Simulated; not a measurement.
# Rh4Sr2O8, LDA: a self-consistent calculation at fixed positions

Program: an electronic-structure code (development build), plane waves with its own PAW datasets. The cell is a known structure type with other elements put in, at an estimated volume. It was generated, and needn't be a real material.

## Input

Lengths are in Å, energies in eV and positions fractional. Keys for the starting density, mixing and convergence are left out.

```yaml
crystal:
  lattice:
    - [0.0, 5.900941, 0.0]
    - [5.900941, 0.0, 0.0]
    - [2.95047, 2.95047, -4.85377]
  atoms:
    - { symbol: Rh, position: [0.5, 0.5, 0.0] }
    - { symbol: Rh, position: [0.0, 0.5, 0.5] }
    - { symbol: Rh, position: [0.0, 0.5, 0.0] }
    - { symbol: Rh, position: [0.0, 0.0, 0.5] }
    - { symbol: Sr, position: [0.375, 0.125, 0.75] }
    - { symbol: Sr, position: [0.625, 0.875, 0.25] }
    - { symbol: O, position: [0.3464, 0.4608, 0.3534] }
    - { symbol: O, position: [0.9608, 0.3002, 0.8534] }
    - { symbol: O, position: [0.8002, 0.1858, 0.3534] }
    - { symbol: O, position: [0.6858, 0.8464, 0.8534] }
    - { symbol: O, position: [0.6536, 0.5392, 0.6466] }
    - { symbol: O, position: [0.0392, 0.6998, 0.1466] }
    - { symbol: O, position: [0.1998, 0.8142, 0.6466] }
    - { symbol: O, position: [0.3142, 0.1536, 0.1466] }
kpoints:
  mp_grid: { grid: [4, 4, 4], shift: [0.0, 0.0, 0.0] }
magnetization:
  spin_polarized: false
scf:
  occupations: { method: gaussian, width: 0.0516 }
  lower_state_search: "off"
hamiltonian:
  pseudopotentials: { kind: paw }
  xc: lda
basis:
  ecutwfc: 420
```

## Result

- Free energy: -36443.8570 eV per cell, -2603.1326 eV per atom (its zero depends on the PAW datasets)
- Energy extrapolated to zero smearing: -36443.8484 eV per cell
- Valence electrons: 136
- k-points at the start of the run: 14
- Spin: not polarised

Electrons near each atom are the smooth valence density's integral over a sphere (radii in Å: Rh 1.40, Sr 1.40, O 0.95). The spheres may overlap, only waves up to 11 Å⁻¹ are summed, and the values aren't ionic charges.

| Atom | Electrons |
|---|---|
| Rh 1 | 17.11 |
| Rh 2 | 17.11 |
| Rh 3 | 17.11 |
| Rh 4 | 17.11 |
| Sr 5 | 8.17 |
| Sr 6 | 8.17 |
| O 7 | 5.74 |
| O 8 | 5.74 |
| O 9 | 5.74 |
| O 10 | 5.74 |
| O 11 | 5.74 |
| O 12 | 5.74 |
| O 13 | 5.74 |
| O 14 | 5.74 |

Long-wave Fourier components of the smooth valence density, as the integral over the cell of the density times exp(-iG·r), in electrons:

| h k l | d, Å | Re | Im |
|---|---|---|---|
| 1 0 1 | 5.042 | -21.3 | 0.00 |
| 0 1 0 | 5.042 | -21.3 | 0.00 |
| 0 1 1 | 5.042 | -21.3 | 0.00 |
| 1 0 0 | 5.042 | 21.3 | 0.00 |
| 1 1 2 | 3.164 | 7.16 | 0.00 |
| 1 1 0 | 3.164 | -7.16 | 0.00 |
| 1 -1 1 | 3.164 | 7.16 | 0.00 |
| 1 -1 -1 | 3.164 | -7.16 | 0.00 |
| 0 2 1 | 2.950 | -10.1 | 0.00 |
| 2 0 1 | 2.950 | 10.1 | 0.00 |
| 0 1 2 | 2.837 | -14.9 | 0.00 |
| 1 0 2 | 2.837 | 14.9 | 0.00 |
| 0 1 -1 | 2.837 | -14.9 | 0.00 |
| 1 0 -1 | 2.837 | -14.9 | 0.00 |

This state isn't known to be the ground state.
